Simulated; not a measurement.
# Cu2Bi2Ba2, PBE0: a self-consistent calculation at fixed positions

Program: an electronic-structure code (development build), plane waves with its own PAW datasets. The cell is strained, with displaced atoms. It was generated, and needn't be a real material.

## Input

Lengths are in Å, energies in eV and positions fractional. Keys for the starting density, mixing and convergence are left out.

```yaml
crystal:
  lattice:
    - [4.709102, 0.008504, 0.013702]
    - [-2.347186, 4.036139, 0.00784]
    - [0.027364, 0.033877, 9.264524]
  atoms:
    - { symbol: Cu, position: [0.328079, 0.602938, 0.745694] }
    - { symbol: Cu, position: [0.621419, 0.322651, 0.198428] }
    - { symbol: Bi, position: [0.37459, 0.731273, 0.265924] }
    - { symbol: Bi, position: [0.707823, 0.361915, 0.72145] }
    - { symbol: Ba, position: [0.047804, 0.981184, 0.000867] }
    - { symbol: Ba, position: [0.022734, 0.929956, 0.515882] }
kpoints:
  mp_grid: { grid: [3, 3, 1], shift: [0, 0, 0] }
magnetization:
  spin_polarized: false
scf:
  occupations: { method: fermi_dirac, width: 0.0337 }
hamiltonian:
  pseudopotentials: { kind: paw }
  xc: pbe0
basis:
  ecutwfc: 420
```

## Result

The hybrid ran on the mesh above. Its free energy and density were then corrected to a 5×5×2 mesh, by adding the change that a PBE run showed between the two meshes.

- Free energy: -49952.2868 eV per cell, -8325.3811 eV per atom (its zero depends on the PAW datasets)
- Valence electrons: 88
- k-points at the start of the run: 5
- Spin: not polarised

Electrons near each atom are the smooth valence density's integral over a sphere (radii in Å: Cu 1.40, Bi 1.40, Ba 1.40). The spheres may overlap, only waves up to 11 Å⁻¹ are summed, and the values aren't ionic charges.

| Atom | Electrons |
|---|---|
| Cu 1 | 18.49 |
| Cu 2 | 18.48 |
| Bi 3 | 13.06 |
| Bi 4 | 13.15 |
| Ba 5 | 7.37 |
| Ba 6 | 7.43 |

Long-wave Fourier components of the smooth valence density, as the integral over the cell of the density times exp(-iG·r), in electrons:

| h k l | d, Å | Re | Im |
|---|---|---|---|
| 0 0 1 | 9.264 | 1.51 | 1.58 |
| 0 0 2 | 4.632 | -40.0 | -14.1 |
| 1 0 0 | 4.075 | -19.3 | -2.74 |
| 1 -1 0 | 4.062 | -10.6 | -4.94 |
| 0 1 0 | 4.040 | -18.1 | 0.46 |
| 1 0 1 | 3.742 | 5.79 | 10.3 |
| 1 -1 1 | 3.722 | -13.7 | -0.88 |
| 1 -1 -1 | 3.718 | 14.8 | -6.93 |
| 1 0 -1 | 3.718 | -10.8 | -6.02 |
| 0 1 1 | 3.713 | -6.50 | -16.6 |
| 0 1 -1 | 3.694 | 6.14 | 4.75 |
| 0 0 3 | 3.088 | -4.39 | -4.65 |
| 1 0 2 | 3.073 | 39.1 | 7.35 |
| 1 -1 2 | 3.056 | 9.46 | -3.81 |

This state isn't known to be the ground state.
